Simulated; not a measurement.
# C2B4Li4, PBE: a self-consistent calculation at fixed positions

Program: an electronic-structure code (development build), plane waves with its own PAW datasets. The cell is strained, with displaced atoms. It was generated, and needn't be a real material.

## Input

Lengths are in Å, energies in eV and positions fractional. Keys for the starting density, mixing and convergence are left out.

```yaml
crystal:
  lattice:
    - [4.038187, -0.009, 0.007126]
    - [-0.009, 3.934602, 0.030431]
    - [0.012234, 0.052244, 6.803465]
  atoms:
    - { symbol: C, position: [0.983619, 0.498965, 0.222107] }
    - { symbol: C, position: [0.498016, 0.998059, 0.772276] }
    - { symbol: B, position: [0.239476, 0.509331, 0.048231] }
    - { symbol: B, position: [0.484605, 0.743659, 0.966889] }
    - { symbol: B, position: [0.760473, 0.520215, 0.045409] }
    - { symbol: B, position: [0.518389, 0.261776, 0.953146] }
    - { symbol: Li, position: [0.000504, 0.99864, 0.48371] }
    - { symbol: Li, position: [0.502391, 0.484786, 0.504049] }
    - { symbol: Li, position: [0.503559, 0.006782, 0.204585] }
    - { symbol: Li, position: [0.996007, 0.480997, 0.788236] }
kpoints:
  mp_grid: { grid: [5, 5, 3], shift: [0.0, 0.0, 0.5] }
magnetization:
  spin_polarized: false
scf:
  occupations: { method: fermi_dirac }
  lower_state_search: "off"
hamiltonian:
  pseudopotentials: { kind: paw }
  xc: pbe
basis:
  ecutwfc: 420
```

## Result

- Free energy: -1938.6305 eV per cell, -193.8630 eV per atom (its zero depends on the PAW datasets)
- Energy extrapolated to zero smearing: -1938.5950 eV per cell
- Valence electrons: 32
- k-points at the start of the run: 38
- Spin: not polarised

Electrons near each atom are the smooth valence density's integral over a sphere (radii in Å: C 1.06, B 1.15, Li 1.40). The spheres may overlap, only waves up to 11 Å⁻¹ are summed, and the values aren't ionic charges.

| Atom | Electrons |
|---|---|
| C 1 | 3.89 |
| C 2 | 3.70 |
| B 3 | 3.87 |
| B 4 | 3.94 |
| B 5 | 3.99 |
| B 6 | 3.69 |
| Li 7 | 2.54 |
| Li 8 | 2.48 |
| Li 9 | 3.24 |
| Li 10 | 3.09 |

Long-wave Fourier components of the smooth valence density, as its integral over the cell times exp(-iG·r), in electrons:

| h k l | d, Å | Re | Im |
|---|---|---|---|
| 0 0 1 | 6.803 | 7.41 | -0.35 |
| 1 0 0 | 4.038 | -3.69 | 0.45 |
| 0 1 0 | 3.934 | -4.04 | -0.13 |
| 1 0 1 | 3.478 | -2.90 | -2.63 |
| 1 0 -1 | 3.467 | -3.41 | 2.75 |
| 0 1 1 | 3.429 | -3.14 | 2.69 |
| 0 0 2 | 3.401 | 1.13 | -0.38 |
| 0 1 -1 | 3.383 | -3.77 | -1.71 |
| 1 -1 0 | 2.824 | -4.60 | -0.27 |
| 1 1 0 | 2.812 | -4.10 | -0.34 |
| 1 -1 -1 | 2.616 | -4.72 | 0.38 |
| 1 1 1 | 2.611 | -4.50 | -0.24 |
| 1 0 2 | 2.606 | -1.94 | -0.02 |
| 1 -1 1 | 2.601 | -5.24 | 0.11 |

This state isn't known to be the ground state.
